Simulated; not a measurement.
# TlPd3, PBE: a self-consistent calculation at fixed positions

Program: an electronic-structure code (development build), plane waves with its own PAW datasets. The cell matches entry 1539285 of the Crystallography Open Database, at 1.040 times its volume per atom.

## Input

Lengths are in Å, energies in eV and positions fractional. Keys for the starting density, mixing and convergence are left out.

```yaml
crystal:
  lattice:
    - [-1.48524132, 1.48524132, 3.79769925]
    - [1.48524132, -1.48524132, 3.79769925]
    - [1.48524132, 1.48524132, -3.79769925]
  atoms:
    - { symbol: Tl, position: [0.0, 0.0, 0.0] }
    - { symbol: Pd, position: [0.5, 0.5, 0.0], spin: 1, spin_axis: [-0.26854, 0.55893, 0.78453] }
    - { symbol: Pd, position: [0.75, 0.25, 0.5], spin: 1, spin_axis: [-0.73433, 0.67133, -0.10037] }
    - { symbol: Pd, position: [0.25, 0.75, 0.5], spin: 1, spin_axis: [0.50316, -0.86418, -0.00459] }
kpoints:
  mp_grid: { grid: [6, 6, 8], shift: [0.5, 0.5, 0.5] }
magnetization:
  noncollinear: true
  spin_orbit: false
scf:
  occupations: { method: fermi_dirac, width: 0.144 }
hamiltonian:
  pseudopotentials: { kind: paw }
  xc: pbe
basis:
  ecutwfc: 420
```

## Result

- Free energy: -32326.9609 eV per cell, -8081.7402 eV per atom (its zero depends on the PAW datasets)
- Energy extrapolated to zero smearing: -32326.9305 eV per cell
- Valence electrons: 67
- k-points at the start of the run: 144
- Spin: spinor wavefunctions, with every site's spin moment under 0.01 μB

Electrons near each atom are the smooth valence density's integral over a sphere (radii in Å: Tl 1.40, Pd 1.40). The spheres may overlap, only waves up to 11 Å⁻¹ are summed, and the values aren't ionic charges.

| Atom | Electrons |
|---|---|
| Tl 1 | 14.72 |
| Pd 2 | 20.78 |
| Pd 3 | 20.73 |
| Pd 4 | 20.73 |

Long-wave Fourier components of the smooth valence density, as its integral over the cell times exp(-iG·r), in electrons:

| h k l | d, Å | Re | Im |
|---|---|---|---|
| 1 1 -1 | 3.798 | -5.13 | 0.00 |
| 0 1 0 | 2.766 | -4.70 | 0.00 |
| 0 1 -1 | 2.766 | -4.70 | 0.00 |
| 1 0 0 | 2.766 | -4.70 | 0.00 |
| 1 0 -1 | 2.766 | -4.70 | 0.00 |
| 1 -1 0 | 2.100 | -3.89 | 0.00 |
| 0 0 1 | 2.100 | -3.89 | 0.00 |
| 1 2 -1 | 1.927 | -3.57 | 0.00 |
| 1 2 -2 | 1.927 | -3.57 | 0.00 |
| 2 1 -1 | 1.927 | -3.57 | 0.00 |
| 2 1 -2 | 1.927 | -3.57 | 0.00 |
| 2 2 -2 | 1.899 | 24.1 | 0.00 |
| 0 2 -1 | 1.838 | 22.8 | 0.00 |
| 1 1 0 | 1.838 | 22.8 | 0.00 |

This state isn't known to be the ground state.
